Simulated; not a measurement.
# Si2Tb, r2SCAN: a self-consistent calculation at fixed positions

Program: an electronic-structure code (development build), plane waves with its own PAW datasets. The cell matches entry 1529988 of the Crystallography Open Database, at 1.015 times its volume per atom.

## Input

Lengths are in Å, energies in eV and positions fractional. Keys for the starting density, mixing and convergence are left out.

```yaml
crystal:
  lattice:
    - [3.86626341, 0.0, 0.0]
    - [-1.9331317, 3.3482826, 0.0]
    - [0.0, 0.0, 4.16676061]
  atoms:
    - { symbol: Si, position: [0.3333, 0.6667, 0.5] }
    - { symbol: Si, position: [0.6666, 0.3333, 0.5] }
    - { symbol: Tb, position: [0.0, 0.0, 0.0] }
kpoints:
  mp_grid: { grid: [5, 5, 4], shift: [0.0, 0.0, 0.5] }
magnetization:
  spin_polarized: false
scf:
  occupations: { method: gaussian, width: 0.0778 }
  lower_state_search: standard
hamiltonian:
  pseudopotentials: { kind: paw }
  xc: r2scan
basis:
  ecutwfc: 500
```

## Result

- Free energy: -11231.1551 eV per cell, -3743.7184 eV per atom (its zero depends on the PAW datasets)
- Energy extrapolated to zero smearing: -11231.1516 eV per cell
- Valence electrons: 27
- k-points at the start of the run: 50 (the crystal's symmetry wasn't imposed)
- Spin: not polarised

Electrons near each atom are the smooth valence density's integral over a sphere (radii in Å: Si 1.40, Tb 1.40). The spheres may overlap, only waves up to 11 Å⁻¹ are summed, and the values aren't ionic charges.

| Atom | Electrons |
|---|---|
| Si 1 | 3.90 |
| Si 2 | 3.90 |
| Tb 3 | 16.91 |

Long-wave Fourier components of the smooth valence density, as its integral over the cell times exp(-iG·r), in electrons:

| h k l | d, Å | Re | Im |
|---|---|---|---|
| 0 0 1 | 4.167 | 10.1 | 0.00 |
| 0 1 0 | 3.348 | 11.1 | 0.00 |
| 1 0 0 | 3.348 | 11.1 | 0.00 |
| 1 -1 0 | 3.348 | 11.1 | 0.00 |
| 0 1 1 | 2.610 | 10.9 | 0.00 |
| 0 1 -1 | 2.610 | 10.9 | 0.00 |
| 1 0 1 | 2.610 | 10.9 | 0.00 |
| 1 0 -1 | 2.610 | 10.9 | 0.00 |
| 1 -1 1 | 2.610 | 10.9 | 0.00 |
| 1 -1 -1 | 2.610 | 10.9 | 0.00 |
| 0 0 2 | 2.083 | 8.21 | 0.00 |
| 1 1 0 | 1.933 | 7.21 | 0.00 |
| 1 -2 0 | 1.933 | 7.21 | 0.00 |
| 2 -1 0 | 1.933 | 7.21 | 0.00 |

This state isn't known to be the ground state.
